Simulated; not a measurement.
# LiRhF6, PBE with spin-orbit coupling: a self-consistent calculation at fixed positions

Program: an electronic-structure code (development build), plane waves with its own PAW datasets. The cell is strained, with displaced atoms. It was generated, and needn't be a real material.

## Input

Lengths are in Å, energies in eV and positions fractional. Keys for the starting density, mixing and convergence are left out.

```yaml
crystal:
  lattice:
    - [2.50596, 4.359664, 0.095414]
    - [-2.476807, 4.342833, 0.091361]
    - [-0.006069, -2.80375, 4.486098]
  atoms:
    - { symbol: Li, position: [0.476002, 0.554033, 0.520504] }
    - { symbol: Rh, position: [0.021541, 0.945724, 0.001904], spin: 1, spin_axis: [-0.00115, -0.52999, 0.848] }
    - { symbol: F, position: [0.230481, 0.90933, 0.768456] }
    - { symbol: F, position: [0.700382, 0.21953, 0.728527] }
    - { symbol: F, position: [0.854917, 0.627537, 0.754408] }
    - { symbol: F, position: [0.751991, 0.101057, 0.157263] }
    - { symbol: F, position: [0.383546, 0.719817, 0.192976] }
    - { symbol: F, position: [0.042217, 0.394502, 0.262098] }
kpoints:
  mp_grid: { grid: [4, 4, 4], shift: [0.0, 0.0, 0.5] }
magnetization:
  noncollinear: true
  spin_orbit: true
scf:
  occupations: { method: fermi_dirac, width: 0.0471 }
hamiltonian:
  pseudopotentials: { kind: paw_fr }
  xc: pbe
basis:
  ecutwfc: 420
```

## Result

- Free energy: -11454.0127 eV per cell, -1431.7516 eV per atom (its zero depends on the PAW datasets)
- Energy extrapolated to zero smearing: -11454.0065 eV per cell
- Valence electrons: 62
- k-points at the start of the run: 64
- Spin: spinor wavefunctions
- Total spin moment of the cell: about (0.7, -1.6, -0.8) μB

Electrons near each atom are the smooth valence density's integral over a sphere (radii in Å: Li 1.40, Rh 1.40, F 0.96). The spheres may overlap, only waves up to 11 Å⁻¹ are summed, and the values aren't ionic charges. The spin moments are the program's own, under a smooth weight round each atom that overlaps its neighbours', so an atom can show some of a neighbour's spin and they needn't add up to the total.

| Atom | Electrons | Spin moment (x, y, z), μB |
|---|---|---|
| Li 1 | 3.49 | 0.01, -0.03, -0.01 |
| Rh 2 | 18.54 | 0.39, -0.89, -0.48 |
| F 3 | 6.74 | 0.08, -0.20, -0.11 |
| F 4 | 6.68 | 0.05, -0.08, -0.04 |
| F 5 | 6.71 | 0.06, -0.13, -0.07 |
| F 6 | 6.99 | 0.16, -0.37, -0.20 |
| F 7 | 6.81 | 0.11, -0.22, -0.12 |
| F 8 | 6.62 | 0.02, -0.05, -0.03 |

Long-wave Fourier components of the smooth valence density, as the integral over the cell of the density times exp(-iG·r), in electrons:

| h k l | d, Å | Re | Im |
|---|---|---|---|
| 0 0 1 | 4.545 | 16.2 | 1.67 |
| 1 0 0 | 4.159 | 14.6 | 3.03 |
| 0 1 0 | 4.134 | 10.8 | 5.14 |
| 1 1 -1 | 4.092 | 13.3 | 2.10 |
| 1 1 0 | 3.739 | 19.5 | -1.55 |
| 1 0 -1 | 3.622 | 16.9 | -1.05 |
| 0 1 -1 | 3.611 | 18.5 | 1.57 |
| 1 0 1 | 2.710 | 5.64 | -0.07 |
| 0 1 1 | 2.700 | 10.5 | 6.92 |
| 1 1 -2 | 2.629 | 5.05 | 13.7 |
| 2 1 -1 | 2.513 | 1.29 | -1.66 |
| 1 2 -1 | 2.498 | -5.41 | 2.96 |
| 1 -1 0 | 2.491 | -5.11 | -0.99 |
| 1 1 1 | 2.356 | 9.80 | 3.39 |

This state isn't known to be the ground state.
